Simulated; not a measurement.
# Au4SiHgCu2, r2SCAN: a self-consistent calculation at fixed positions

Program: an electronic-structure code (development build), plane waves with its own PAW datasets. The cell is a slab in vacuum. It was generated, and needn't be a real material.

## Input

Lengths are in Å, energies in eV and positions fractional. Keys for the starting density, mixing and convergence are left out.

```yaml
crystal:
  lattice:
    - [5.377404, 0.0, 0.0]
    - [0.042438, 5.394949, 0.0]
    - [0.0, 0.0, 20.83355594]
  atoms:
    - { symbol: Au, position: [0.706696, 0.694348, 0.52755762] }
    - { symbol: Au, position: [0.667085, 0.223955, 0.413859] }
    - { symbol: Au, position: [0.179033, 0.184692, 0.53239294] }
    - { symbol: Au, position: [0.226857, 0.666193, 0.40799564] }
    - { symbol: Si, position: [0.929203, 0.947322, 0.59029983] }
    - { symbol: Hg, position: [0.451632, 0.452621, 0.59200436] }
    - { symbol: Cu, position: [0.93409, 0.431329, 0.46863805], spin: 1.0 }
    - { symbol: Cu, position: [0.4118, 0.935982, 0.47148111], spin: 1.0 }
kpoints:
  mp_grid: { grid: [4, 4, 1], shift: [0.0, 0.5, 0.0] }
magnetization:
  spin_polarized: true
scf:
  occupations: { method: fermi_dirac, width: 0.0514 }
hamiltonian:
  pseudopotentials: { kind: paw }
  xc: r2scan
efield:
  axis: 3
  dipole_correction: true
  amplitude: 0.029
basis:
  ecutwfc: 500
```

## Result

- Free energy: -80373.1324 eV per cell, -10046.6415 eV per atom (its zero depends on the PAW datasets)
- Energy extrapolated to zero smearing: -80373.1075 eV per cell
- Valence electrons: 138
- k-points at the start of the run: 8
- Spin: collinear, with every site's spin moment under 0.01 μB

Electrons near each atom are the smooth valence density's integral over a sphere (radii in Å: Au 1.40, Si 1.40, Hg 1.40, Cu 1.40). The spheres may overlap, only waves up to 11 Å⁻¹ are summed, and the values aren't ionic charges.

| Atom | Electrons |
|---|---|
| Au 1 | 18.34 |
| Au 2 | 17.93 |
| Au 3 | 18.32 |
| Au 4 | 17.89 |
| Si 5 | 3.44 |
| Hg 6 | 18.88 |
| Cu 7 | 19.44 |
| Cu 8 | 19.27 |

Long-wave Fourier components of the smooth valence density, as its integral over the cell times exp(-iG·r), in electrons:

| h k l | d, Å | Re | Im |
|---|---|---|---|
| 0 0 1 | 20.834 | -126 | -7.11 |
| 0 0 2 | 10.417 | 93.3 | 12.3 |
| 0 0 3 | 6.944 | -52.3 | -14.1 |
| 0 1 0 | 5.395 | -18.1 | -6.19 |
| 1 0 0 | 5.377 | -15.7 | -7.05 |
| 0 1 1 | 5.223 | 16.7 | 1.52 |
| 0 1 -1 | 5.223 | 12.9 | 9.18 |
| 0 0 4 | 5.208 | 15.6 | 12.5 |
| 1 0 1 | 5.207 | 13.4 | 1.19 |
| 1 0 -1 | 5.207 | 12.1 | 10.2 |
| 0 1 2 | 4.791 | -9.00 | 3.22 |
| 0 1 -2 | 4.791 | -3.46 | -9.33 |
| 1 0 2 | 4.778 | -6.42 | 5.00 |
| 1 0 -2 | 4.778 | -3.68 | -9.52 |

This state isn't known to be the ground state.
